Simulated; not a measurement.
# Sm3Pd3Hg3Ta2Si2Tb2, a composed functional: a self-consistent calculation at fixed positions

Program: an electronic-structure code (development build), plane waves with its own PAW datasets. The cell is a stack of two films. It was generated, and needn't be a real material.

## Input

Lengths are in Å, energies in eV and positions fractional. Keys for the starting density, mixing and convergence are left out.

```yaml
crystal:
  lattice:
    - [4.019191, 0.104591, 0.087707]
    - [-0.216267, -8.101668, -0.009649]
    - [0.237735, 0.012649, 10.986517]
  atoms:
    - { symbol: Sm, position: [0.429718, 0.271265, 0.270202] }
    - { symbol: Sm, position: [0.378158, 0.803452, 0.178656] }
    - { symbol: Sm, position: [0.424223, 0.701901, 0.481977] }
    - { symbol: Pd, position: [0.405777, 0.082551, 0.474811] }
    - { symbol: Pd, position: [0.889699, 0.083489, 0.109581] }
    - { symbol: Pd, position: [0.906886, 0.594047, 0.304184] }
    - { symbol: Hg, position: [0.916006, 0.435286, 0.07179] }
    - { symbol: Hg, position: [0.961801, 0.996312, 0.365428] }
    - { symbol: Hg, position: [0.004275, 0.357619, 0.493076] }
    - { symbol: Ta, position: [0.454685, 0.32106, 0.950976] }
    - { symbol: Ta, position: [0.918185, 0.396344, 0.771643] }
    - { symbol: Si, position: [0.923242, 0.709571, 0.652329] }
    - { symbol: Si, position: [0.416956, 0.259916, 0.643707] }
    - { symbol: Tb, position: [0.874448, 0.041051, 0.807323] }
    - { symbol: Tb, position: [0.384198, 0.699768, 0.877471] }
kpoints:
  mp_grid: { grid: [5, 3, 2], shift: [0.5, 0.5, 0.5] }
magnetization:
  spin_polarized: false
scf:
  occupations: { method: fermi_dirac, width: 0.1363 }
  lower_state_search: "off"
hamiltonian:
  pseudopotentials: { kind: paw }
  xc: { exchange: pbe, correlation: pbe }
basis:
  ecutwfc: 420
```

## Result

- Free energy: -128094.4649 eV per cell, -8539.6310 eV per atom (its zero depends on the PAW datasets)
- Energy extrapolated to zero smearing: -128091.4371 eV per cell
- Valence electrons: 234
- k-points at the start of the run: 15
- Spin: not polarised

Electrons near each atom are the smooth valence density's integral over a sphere (radii in Å: Sm 1.40, Pd 1.40, Hg 1.40, Ta 1.40, Si 1.40, Tb 1.40). The spheres may overlap, only waves up to 11 Å⁻¹ are summed, and the values aren't ionic charges.

| Atom | Electrons |
|---|---|
| Sm 1 | 13.76 |
| Sm 2 | 13.71 |
| Sm 3 | 13.80 |
| Pd 4 | 17.74 |
| Pd 5 | 17.19 |
| Pd 6 | 17.31 |
| Hg 7 | 18.88 |
| Hg 8 | 18.97 |
| Hg 9 | 18.73 |
| Ta 10 | 11.21 |
| Ta 11 | 11.17 |
| Si 12 | 3.23 |
| Si 13 | 3.46 |
| Tb 14 | 16.88 |
| Tb 15 | 16.86 |

Long-wave Fourier components of the smooth valence density, as its integral over the cell times exp(-iG·r), in electrons:

| h k l | d, Å | Re | Im |
|---|---|---|---|
| 0 0 1 | 10.979 | -6.22 | -32.7 |
| 0 1 0 | 8.093 | -0.33 | -21.4 |
| 0 1 -1 | 6.516 | -12.0 | 5.31 |
| 0 1 1 | 6.513 | -10.1 | -5.68 |
| 0 0 2 | 5.489 | 8.77 | 30.3 |
| 0 1 -2 | 4.544 | 2.51 | -21.5 |
| 0 1 2 | 4.542 | -18.5 | -7.03 |
| 0 2 0 | 4.047 | 7.59 | -8.09 |
| 1 0 0 | 4.012 | 25.1 | 4.94 |
| 1 0 1 | 3.822 | -0.99 | 5.72 |
| 0 2 -1 | 3.798 | 4.34 | 15.3 |
| 0 2 1 | 3.796 | -5.47 | 3.47 |
| 1 0 -1 | 3.717 | -0.19 | 22.3 |
| 1 -1 0 | 3.672 | -20.6 | 22.9 |

This state isn't known to be the ground state.
